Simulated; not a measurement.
# Li4ZnAs2, r2SCAN: a self-consistent calculation at fixed positions

Program: an electronic-structure code (development build), plane waves with its own PAW datasets. The cell is a known structure type with other elements put in, at an estimated volume. It was generated, and needn't be a real material.

## Input

Lengths are in Å, energies in eV and positions fractional. Keys for the starting density, mixing and convergence are left out.

```yaml
crystal:
  lattice:
    - [4.605641, 0.0, 0.0]
    - [2.302501, 3.989157, 0.0]
    - [2.302717, 1.329719, 7.169434]
  atoms:
    - { symbol: Li, position: [0.7912, 0.7912, 0.6264] }
    - { symbol: Li, position: [0.2088, 0.2088, 0.3736] }
    - { symbol: Li, position: [0.61521, 0.61521, 0.15437] }
    - { symbol: Li, position: [0.38479, 0.38479, 0.84563] }
    - { symbol: Zn, position: [0.0, 0.0, 0.0] }
    - { symbol: As, position: [0.91465, 0.91465, 0.25605] }
    - { symbol: As, position: [0.08535, 0.08535, 0.74395] }
kpoints:
  mp_grid: { grid: [5, 5, 3], shift: [0.5, 0.5, 0.0] }
magnetization:
  spin_polarized: false
scf:
  occupations: { method: cold, width: 0.0174 }
  lower_state_search: "off"
hamiltonian:
  pseudopotentials: { kind: paw }
  xc: r2scan
basis:
  ecutwfc: 500
```

## Result

- Free energy: -13875.6246 eV per cell, -1982.2321 eV per atom (its zero depends on the PAW datasets)
- Energy extrapolated to zero smearing: -13875.6246 eV per cell
- Valence electrons: 54
- k-points at the start of the run: 38
- Spin: not polarised

Electrons near each atom are the smooth valence density's integral over a sphere (radii in Å: Li 1.40, Zn 1.40, As 1.40). The spheres may overlap, only waves up to 11 Å⁻¹ are summed, and the values aren't ionic charges.

| Atom | Electrons |
|---|---|
| Li 1 | 2.57 |
| Li 2 | 2.57 |
| Li 3 | 2.56 |
| Li 4 | 2.56 |
| Zn 5 | 13.29 |
| As 6 | 14.83 |
| As 7 | 14.83 |

Long-wave Fourier components of the smooth valence density, as its integral over the cell times exp(-iG·r), in electrons:

| h k l | d, Å | Re | Im |
|---|---|---|---|
| 0 0 1 | 7.169 | 9.27 | 0.00 |
| 0 1 0 | 3.922 | 27.9 | 0.00 |
| 1 0 0 | 3.922 | 27.9 | 0.00 |
| 1 1 1 | 3.922 | 27.9 | 0.00 |
| 0 1 1 | 3.740 | 17.4 | 0.00 |
| 1 0 1 | 3.740 | 17.4 | 0.00 |
| 1 1 0 | 3.740 | 17.4 | 0.00 |
| 0 0 2 | 3.585 | -15.0 | 0.00 |
| 0 1 -1 | 3.204 | -4.50 | 0.00 |
| 1 0 -1 | 3.204 | -4.50 | 0.00 |
| 1 1 2 | 3.204 | -4.50 | 0.00 |
| 0 1 2 | 2.925 | -2.84 | 0.00 |
| 1 0 2 | 2.925 | -2.84 | 0.00 |
| 1 1 -1 | 2.925 | -2.84 | 0.00 |

This state isn't known to be the ground state.
